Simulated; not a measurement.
# Si4Ba2CaSb2O6, a composed functional: a self-consistent calculation at fixed positions

Program: an electronic-structure code (development build), plane waves with its own PAW datasets. The cell is a stack of two films. It was generated, and needn't be a real material.

## Input

Lengths are in Å, energies in eV and positions fractional. Keys for the starting density, mixing and convergence are left out.

```yaml
crystal:
  lattice:
    - [4.866494, -0.035246, 0.049704]
    - [-0.037711, 5.189686, 0.00015]
    - [0.128555, 0.000363, 12.19979]
  atoms:
    - { symbol: Si, position: [0.891769, 0.32673, 0.249813] }
    - { symbol: Si, position: [0.356821, 0.309837, 0.513206] }
    - { symbol: Si, position: [0.881902, 0.343536, 0.029122] }
    - { symbol: Si, position: [0.379347, 0.326695, 0.336125] }
    - { symbol: Ba, position: [0.388948, 0.846763, 0.141556] }
    - { symbol: Ba, position: [0.905391, 0.790746, 0.420227] }
    - { symbol: Ca, position: [0.0244, 0.189626, 0.648999] }
    - { symbol: Sb, position: [0.527835, 0.648549, 0.785322] }
    - { symbol: Sb, position: [0.514436, 0.183171, 0.914966] }
    - { symbol: O, position: [0.285255, 0.864663, 0.900474] }
    - { symbol: O, position: [0.345051, 0.334667, 0.806382] }
    - { symbol: O, position: [0.347794, 0.780352, 0.648539] }
    - { symbol: O, position: [0.717256, 0.461028, 0.907526] }
    - { symbol: O, position: [0.78741, 0.021082, 0.800544] }
    - { symbol: O, position: [0.752154, 0.540945, 0.647901] }
kpoints:
  mp_grid: { grid: [4, 4, 2], shift: [0.5, 0.0, 0.5] }
magnetization:
  spin_polarized: false
scf:
  occupations: { method: fermi_dirac }
  lower_state_search: "off"
hamiltonian:
  pseudopotentials: { kind: paw }
  xc:
    exchange: { pbe: { weight: 1.0, kappa: 1.007, mu: 0.2562 } }
    correlation: pbe
basis:
  ecutwfc: 420
```

## Result

- Free energy: -32840.9395 eV per cell, -2189.3960 eV per atom (its zero depends on the PAW datasets)
- Energy extrapolated to zero smearing: -32840.8661 eV per cell
- Valence electrons: 112
- k-points at the start of the run: 16
- Spin: not polarised

Electrons near each atom are the smooth valence density's integral over a sphere (radii in Å: Si 1.40, Ba 1.40, Ca 1.40, Sb 1.40, O 0.95). The spheres may overlap, only waves up to 11 Å⁻¹ are summed, and the values aren't ionic charges.

| Atom | Electrons |
|---|---|
| Si 1 | 3.07 |
| Si 2 | 3.29 |
| Si 3 | 3.54 |
| Si 4 | 3.37 |
| Ba 5 | 7.35 |
| Ba 6 | 7.36 |
| Ca 7 | 8.64 |
| Sb 8 | 13.67 |
| Sb 9 | 14.66 |
| O 10 | 5.65 |
| O 11 | 5.99 |
| O 12 | 5.54 |
| O 13 | 6.05 |
| O 14 | 5.62 |
| O 15 | 5.58 |

Long-wave Fourier components of the smooth valence density, as its integral over the cell times exp(-iG·r), in electrons:

| h k l | d, Å | Re | Im |
|---|---|---|---|
| 0 0 1 | 12.198 | 12.1 | 37.6 |
| 0 0 2 | 6.099 | -12.3 | 15.3 |
| 0 1 0 | 5.189 | -1.96 | -2.11 |
| 1 0 0 | 4.865 | -21.9 | 2.65 |
| 0 1 1 | 4.776 | 6.30 | -11.9 |
| 0 1 -1 | 4.775 | 1.62 | -2.53 |
| 1 0 1 | 4.552 | -24.1 | -15.2 |
| 1 0 -1 | 4.487 | -16.5 | 16.0 |
| 0 0 3 | 4.066 | -4.82 | 6.29 |
| 0 1 2 | 3.953 | 11.1 | -6.08 |
| 0 1 -2 | 3.952 | -1.34 | -7.24 |
| 1 0 2 | 3.842 | -0.09 | -14.8 |
| 1 0 -2 | 3.765 | 11.2 | 13.9 |
| 1 -1 0 | 3.575 | 2.19 | -3.66 |

This state isn't known to be the ground state.
